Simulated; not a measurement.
# Ag2F6Rb2, RPBE: a self-consistent calculation at fixed positions

Program: an electronic-structure code (development build), plane waves with its own PAW datasets. The cell is strained, with displaced atoms. It was generated, and needn't be a real material.

## Input

Lengths are in Å, energies in eV and positions fractional. Keys for the starting density, mixing and convergence are left out.

```yaml
crystal:
  lattice:
    - [-3.295926, 3.273129, 4.251792]
    - [3.331993, -3.186023, 4.213483]
    - [3.071939, 2.962036, -4.186411]
  atoms:
    - { symbol: Ag, position: [0.512354, 0.013999, 0.521442] }
    - { symbol: Ag, position: [0.993479, 0.500176, 0.500646] }
    - { symbol: F, position: [0.752552, 0.250389, 0.496633] }
    - { symbol: F, position: [0.254713, 0.773903, 0.504826] }
    - { symbol: Rb, position: [0.253185, 0.25773, 0.008147] }
    - { symbol: Rb, position: [0.743432, 0.736911, 0.975838] }
    - { symbol: F, position: [0.725331, 0.229996, 0.951198] }
    - { symbol: F, position: [0.221885, 0.256112, 0.498589] }
    - { symbol: F, position: [0.273368, 0.782077, 0.047748] }
    - { symbol: F, position: [0.772751, 0.723171, 0.501479] }
kpoints:
  mp_grid: { grid: [4, 4, 4], shift: [0.0, 0.0, 0.0] }
magnetization:
  spin_polarized: false
scf:
  occupations: { method: gaussian, width: 0.0244 }
  lower_state_search: "off"
hamiltonian:
  pseudopotentials: { kind: paw }
  xc: rpbe
basis:
  ecutwfc: 420
```

## Result

- Free energy: -26609.1261 eV per cell, -2660.9126 eV per atom (its zero depends on the PAW datasets)
- Energy extrapolated to zero smearing: -26609.1254 eV per cell
- Valence electrons: 98
- k-points at the start of the run: 36
- Spin: not polarised

Electrons near each atom are the smooth valence density's integral over a sphere (radii in Å: Ag 1.40, F 0.96, Rb 1.40). The spheres may overlap, only waves up to 11 Å⁻¹ are summed, and the values aren't ionic charges.

| Atom | Electrons |
|---|---|
| Ag 1 | 18.39 |
| Ag 2 | 18.04 |
| F 3 | 6.70 |
| F 4 | 6.69 |
| Rb 5 | 7.46 |
| Rb 6 | 7.47 |
| F 7 | 6.76 |
| F 8 | 6.67 |
| F 9 | 6.69 |
| F 10 | 6.69 |

Long-wave Fourier components of the smooth valence density, as the integral over the cell of the density times exp(-iG·r), in electrons:

| h k l | d, Å | Re | Im |
|---|---|---|---|
| 0 1 0 | 5.124 | 0.78 | -1.62 |
| 1 0 -1 | 5.077 | 0.63 | 0.12 |
| 1 0 0 | 5.065 | -0.28 | 1.87 |
| 0 1 -1 | 4.963 | -0.44 | -0.46 |
| 1 -1 0 | 4.626 | -31.9 | -2.71 |
| 0 0 1 | 4.308 | -31.7 | 2.78 |
| 1 1 -1 | 4.232 | 31.1 | 2.21 |
| 1 -1 -1 | 3.196 | 24.4 | 2.74 |
| 2 0 -1 | 3.136 | -23.9 | -0.72 |
| 1 -1 1 | 3.111 | 23.9 | -0.14 |
| 0 2 -1 | 3.109 | -23.7 | 1.33 |
| 1 1 0 | 3.051 | -23.3 | -1.01 |
| 1 1 -2 | 2.988 | -22.8 | -3.60 |
| 2 -1 -1 | 2.768 | -4.18 | 0.30 |

This state isn't known to be the ground state.
